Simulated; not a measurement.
# Co8Sc16, a composed functional: a self-consistent calculation at fixed positions

Program: an electronic-structure code (development build), plane waves with its own PAW datasets. The cell is strained, with displaced atoms. It was generated, and needn't be a real material.

## Input

Lengths are in Å, energies in eV and positions fractional. Keys for the starting density, mixing and convergence are left out.

```yaml
crystal:
  lattice:
    - [-6.535304, -0.052649, 5.73323]
    - [6.421967, 0.029193, 5.604581]
    - [0.040921, 6.194449, -0.013313]
  atoms:
    - { symbol: Co, position: [0.115647, 0.114942, 0.990571] }
    - { symbol: Co, position: [0.12152, 0.621249, 0.515597] }
    - { symbol: Co, position: [0.624898, 0.118041, 0.497052] }
    - { symbol: Co, position: [0.62502, 0.616105, 0.985921] }
    - { symbol: Co, position: [0.362112, 0.379286, 0.001065] }
    - { symbol: Co, position: [0.3784, 0.875436, 0.496115] }
    - { symbol: Co, position: [0.879468, 0.369463, 0.488616] }
    - { symbol: Co, position: [0.855958, 0.88018, 0.014086] }
    - { symbol: Sc, position: [0.423447, 0.07734, 0.177657] }
    - { symbol: Sc, position: [0.402662, 0.569679, 0.676258] }
    - { symbol: Sc, position: [0.925757, 0.087787, 0.658316] }
    - { symbol: Sc, position: [0.921172, 0.591062, 0.166533] }
    - { symbol: Sc, position: [0.33319, 0.151639, 0.686764] }
    - { symbol: Sc, position: [0.339471, 0.649609, 0.17922] }
    - { symbol: Sc, position: [0.835567, 0.157856, 0.169735] }
    - { symbol: Sc, position: [0.838907, 0.661678, 0.673447] }
    - { symbol: Sc, position: [0.090967, 0.420047, 0.82381] }
    - { symbol: Sc, position: [0.100592, 0.917182, 0.336636] }
    - { symbol: Sc, position: [0.578759, 0.411049, 0.332054] }
    - { symbol: Sc, position: [0.58964, 0.911399, 0.83197] }
    - { symbol: Sc, position: [0.171516, 0.320842, 0.326637] }
    - { symbol: Sc, position: [0.159291, 0.822936, 0.806984] }
    - { symbol: Sc, position: [0.658995, 0.329249, 0.82578] }
    - { symbol: Sc, position: [0.667533, 0.836255, 0.326618] }
kpoints:
  mp_grid: { grid: [2, 2, 3], shift: [0.5, 0.5, 0.5] }
magnetization:
  spin_polarized: false
scf:
  occupations: { method: cold, width: 0.0608 }
  lower_state_search: "off"
hamiltonian:
  pseudopotentials: { kind: paw }
  xc: { exchange: r2scan, correlation: pbesol }
basis:
  ecutwfc: 500
```

## Result

- Free energy: -75390.9916 eV per cell, -3141.2913 eV per atom (its zero depends on the PAW datasets)
- Energy extrapolated to zero smearing: -75390.9934 eV per cell
- Valence electrons: 312
- k-points at the start of the run: 6
- Spin: not polarised

Electrons near each atom are the smooth valence density's integral over a sphere (radii in Å: Co 1.39, Sc 1.40). The spheres may overlap, only waves up to 11 Å⁻¹ are summed, and the values aren't ionic charges.

| Atom | Electrons |
|---|---|
| Co 1 | 16.67 |
| Co 2 | 16.78 |
| Co 3 | 16.71 |
| Co 4 | 16.66 |
| Co 5 | 16.75 |
| Co 6 | 16.71 |
| Co 7 | 16.64 |
| Co 8 | 16.71 |
| Sc 9 | 9.55 |
| Sc 10 | 9.59 |
| Sc 11 | 9.53 |
| Sc 12 | 9.47 |
| Sc 13 | 9.53 |
| Sc 14 | 9.51 |
| Sc 15 | 9.57 |
| Sc 16 | 9.51 |
| Sc 17 | 9.60 |
| Sc 18 | 9.53 |
| Sc 19 | 9.48 |
| Sc 20 | 9.56 |
| Sc 21 | 9.51 |
| Sc 22 | 9.57 |
| Sc 23 | 9.48 |
| Sc 24 | 9.56 |

Long-wave Fourier components of the smooth valence density, as its integral over the cell times exp(-iG·r), in electrons:

| h k l | d, Å | Re | Im |
|---|---|---|---|
| 1 0 0 | 8.616 | 0.25 | -1.31 |
| 0 1 0 | 8.448 | 1.24 | -0.51 |
| 1 -1 0 | 6.477 | 0.66 | 5.03 |
| 0 0 1 | 6.194 | -1.71 | 1.45 |
| 1 1 0 | 5.668 | -1.36 | 3.51 |
| 1 0 -1 | 5.057 | -5.14 | 1.06 |
| 0 1 1 | 5.008 | -3.85 | -3.39 |
| 1 0 1 | 5.002 | 1.85 | 4.56 |
| 0 1 -1 | 4.982 | -0.33 | 3.90 |
| 1 -1 -1 | 4.506 | 86.7 | 3.05 |
| 1 -1 1 | 4.448 | 91.1 | 2.69 |
| 2 0 0 | 4.308 | -1.97 | -1.92 |
| 0 2 0 | 4.224 | 8.42 | -2.29 |
| 1 1 -1 | 4.190 | -0.90 | 1.77 |

This state isn't known to be the ground state.
